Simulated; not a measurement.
# CrPb3, a composed functional: a self-consistent calculation at fixed positions

Program: an electronic-structure code (development build), plane waves with its own PAW datasets. The cell is a known structure type with other elements put in, at an estimated volume. It was generated, and needn't be a real material.

## Input

Lengths are in Å, energies in eV and positions fractional. Keys for the starting density, mixing and convergence are left out.

```yaml
crystal:
  lattice:
    - [4.603457, 0.0, 0.0]
    - [0.0, 4.603457, 0.0]
    - [0.0, 0.0, 4.603457]
  atoms:
    - { symbol: Cr, position: [0.0, 0.0, 0.0] }
    - { symbol: Pb, position: [0.0, 0.5, 0.5] }
    - { symbol: Pb, position: [0.5, 0.0, 0.5] }
    - { symbol: Pb, position: [0.5, 0.5, 0.0] }
kpoints:
  mp_grid: { grid: [2, 2, 2], shift: [0, 0, 0] }
magnetization:
  spin_polarized: false
scf:
  occupations: { method: methfessel_paxton, width: 0.074 }
hamiltonian:
  pseudopotentials: { kind: paw }
  xc: { preset: r2scan0, exx: 0.053 }
basis:
  ecutwfc: 500
```

## Result

The hybrid ran on the mesh above. Its free energy and density were then corrected to a 4×4×4 mesh, by adding the change that an r2SCAN run showed between the two meshes.

- Free energy: -39138.9143 eV per cell, -9784.7286 eV per atom (its zero depends on the PAW datasets)
- Valence electrons: 56
- k-points at the start of the run: 4
- Spin: not polarised

Electrons near each atom are the smooth valence density's integral over a sphere (radii in Å: Cr 1.40, Pb 1.40). The spheres may overlap, only waves up to 11 Å⁻¹ are summed, and the values aren't ionic charges.

| Atom | Electrons |
|---|---|
| Cr 1 | 12.85 |
| Pb 2 | 12.09 |
| Pb 3 | 12.09 |
| Pb 4 | 12.09 |

Long-wave Fourier components of the smooth valence density, as its integral over the cell times exp(-iG·r), in electrons:

| h k l | d, Å | Re | Im |
|---|---|---|---|
| 0 0 1 | 4.604 | 1.18 | 0.00 |
| 0 1 0 | 4.604 | 1.18 | 0.00 |
| 1 0 0 | 4.604 | 1.18 | 0.00 |
| 0 1 1 | 3.255 | 1.68 | 0.00 |
| 0 1 -1 | 3.255 | 1.68 | 0.00 |
| 1 0 1 | 3.255 | 1.68 | 0.00 |
| 1 0 -1 | 3.255 | 1.68 | 0.00 |
| 1 1 0 | 3.255 | 1.68 | 0.00 |
| 1 -1 0 | 3.255 | 1.68 | 0.00 |
| 1 1 1 | 2.658 | 28.1 | 0.00 |
| 1 1 -1 | 2.658 | 28.1 | 0.00 |
| 1 -1 1 | 2.658 | 28.1 | 0.00 |
| 1 -1 -1 | 2.658 | 28.1 | 0.00 |
| 0 0 2 | 2.302 | 23.7 | 0.00 |

This state isn't known to be the ground state.
